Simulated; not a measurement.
# PClBa2, PBE: a self-consistent calculation at fixed positions

Program: an electronic-structure code (development build), plane waves with its own PAW datasets. The cell is strained, with displaced atoms. It was generated, and needn't be a real material.

## Input

Lengths are in Å, energies in eV and positions fractional. Keys for the starting density, mixing and convergence are left out.

```yaml
crystal:
  lattice:
    - [2.279799, 3.879059, 0.019995]
    - [-2.253193, 3.863698, 0.059404]
    - [-2.326481, 1.357708, 7.527336]
  atoms:
    - { symbol: P, position: [0.534705, 0.973677, 0.475056] }
    - { symbol: Cl, position: [0.026354, 0.986978, 0.022334] }
    - { symbol: Ba, position: [0.260583, 0.481156, 0.748518] }
    - { symbol: Ba, position: [0.79315, 0.485554, 0.27466] }
kpoints:
  mp_grid: { grid: [5, 5, 3], shift: [0.0, 0.5, 0.5] }
magnetization:
  spin_polarized: false
scf:
  occupations: { method: fermi_dirac }
  lower_state_search: "off"
hamiltonian:
  pseudopotentials: { kind: paw }
  xc: pbe
basis:
  ecutwfc: 420
```

## Result

- Free energy: -13740.6449 eV per cell, -3435.1612 eV per atom (its zero depends on the PAW datasets)
- Energy extrapolated to zero smearing: -13740.6432 eV per cell
- Valence electrons: 32
- k-points at the start of the run: 38
- Spin: not polarised

Electrons near each atom are the smooth valence density's integral over a sphere (radii in Å: P 1.39, Cl 1.28, Ba 1.40). The spheres may overlap, only waves up to 11 Å⁻¹ are summed, and the values aren't ionic charges.

| Atom | Electrons |
|---|---|
| P 1 | 4.47 |
| Cl 2 | 6.24 |
| Ba 3 | 7.36 |
| Ba 4 | 7.44 |

Long-wave Fourier components of the smooth valence density, as its integral over the cell times exp(-iG·r), in electrons:

| h k l | d, Å | Re | Im |
|---|---|---|---|
| 0 0 1 | 7.492 | 0.31 | -1.56 |
| 1 0 0 | 3.862 | 2.79 | -0.27 |
| 0 1 1 | 3.858 | 2.87 | -1.18 |
| 1 1 0 | 3.802 | 0.62 | -0.20 |
| 0 0 2 | 3.746 | -2.38 | 0.94 |
| 1 0 -1 | 3.710 | -2.36 | -0.21 |
| 1 1 1 | 3.683 | -2.06 | 0.55 |
| 0 1 0 | 3.655 | -2.18 | -0.17 |
| 0 1 2 | 3.242 | 13.6 | -0.05 |
| 1 0 1 | 3.210 | 13.3 | -3.14 |
| 1 1 -1 | 3.158 | 13.4 | -0.15 |
| 1 1 2 | 2.963 | 3.34 | -2.02 |
| 1 0 -2 | 2.963 | 2.29 | 1.24 |
| 0 1 -1 | 2.909 | 2.00 | 0.75 |

This state isn't known to be the ground state.
